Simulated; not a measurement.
# Zn2P2Ca, r2SCAN: a self-consistent calculation at fixed positions

Program: an electronic-structure code (development build), plane waves with its own PAW datasets. The cell is strained, with displaced atoms. It was generated, and needn't be a real material.

## Input

Lengths are in Å, energies in eV and positions fractional. Keys for the starting density, mixing and convergence are left out.

```yaml
crystal:
  lattice:
    - [1.954248, 3.465629, 0.02959]
    - [-2.038835, 3.514465, 0.017689]
    - [0.020146, 0.046211, 6.78303]
  atoms:
    - { symbol: Zn, position: [0.354125, 0.31923, 0.635562] }
    - { symbol: Zn, position: [0.654158, 0.688886, 0.376784] }
    - { symbol: P, position: [0.336168, 0.329759, 0.260465] }
    - { symbol: P, position: [0.661902, 0.673923, 0.750128] }
    - { symbol: Ca, position: [0.984203, 0.009393, 0.99264] }
kpoints:
  mp_grid: { grid: [5, 5, 3], shift: [0.0, 0.0, 0.0] }
magnetization:
  spin_polarized: false
scf:
  occupations: { method: tetrahedron }
  lower_state_search: "off"
hamiltonian:
  pseudopotentials: { kind: paw }
  xc: r2scan
basis:
  ecutwfc: 500
```

## Result

- Free energy: -9995.4305 eV per cell, -1999.0861 eV per atom (its zero depends on the PAW datasets)
- Valence electrons: 44
- k-points at the start of the run: 38
- Spin: not polarised

Electrons near each atom are the smooth valence density's integral over a sphere (radii in Å: Zn 1.40, P 1.39, Ca 1.40). The spheres may overlap, only waves up to 11 Å⁻¹ are summed, and the values aren't ionic charges.

| Atom | Electrons |
|---|---|
| Zn 1 | 11.34 |
| Zn 2 | 11.33 |
| P 3 | 4.67 |
| P 4 | 4.72 |
| Ca 5 | 8.48 |

Long-wave Fourier components of the smooth valence density, as its integral over the cell times exp(-iG·r), in electrons:

| h k l | d, Å | Re | Im |
|---|---|---|---|
| 0 0 1 | 6.782 | -6.79 | 0.97 |
| 0 1 0 | 3.502 | -3.28 | -0.16 |
| 1 1 0 | 3.489 | -5.44 | 0.73 |
| 1 0 0 | 3.429 | -6.90 | 0.89 |
| 0 0 2 | 3.391 | 0.47 | 0.98 |
| 1 1 1 | 3.120 | 4.52 | 0.79 |
| 0 1 1 | 3.114 | 18.4 | -0.96 |
| 0 1 -1 | 3.110 | 2.54 | -0.61 |
| 1 1 -1 | 3.085 | 19.1 | -0.34 |
| 1 0 1 | 3.075 | 19.3 | -0.17 |
| 1 0 -1 | 3.046 | 5.79 | 0.40 |
| 1 1 2 | 2.449 | 18.7 | -1.16 |
| 0 1 2 | 2.438 | -7.60 | 1.44 |
| 0 1 -2 | 2.434 | 19.3 | 0.07 |

This state isn't known to be the ground state.
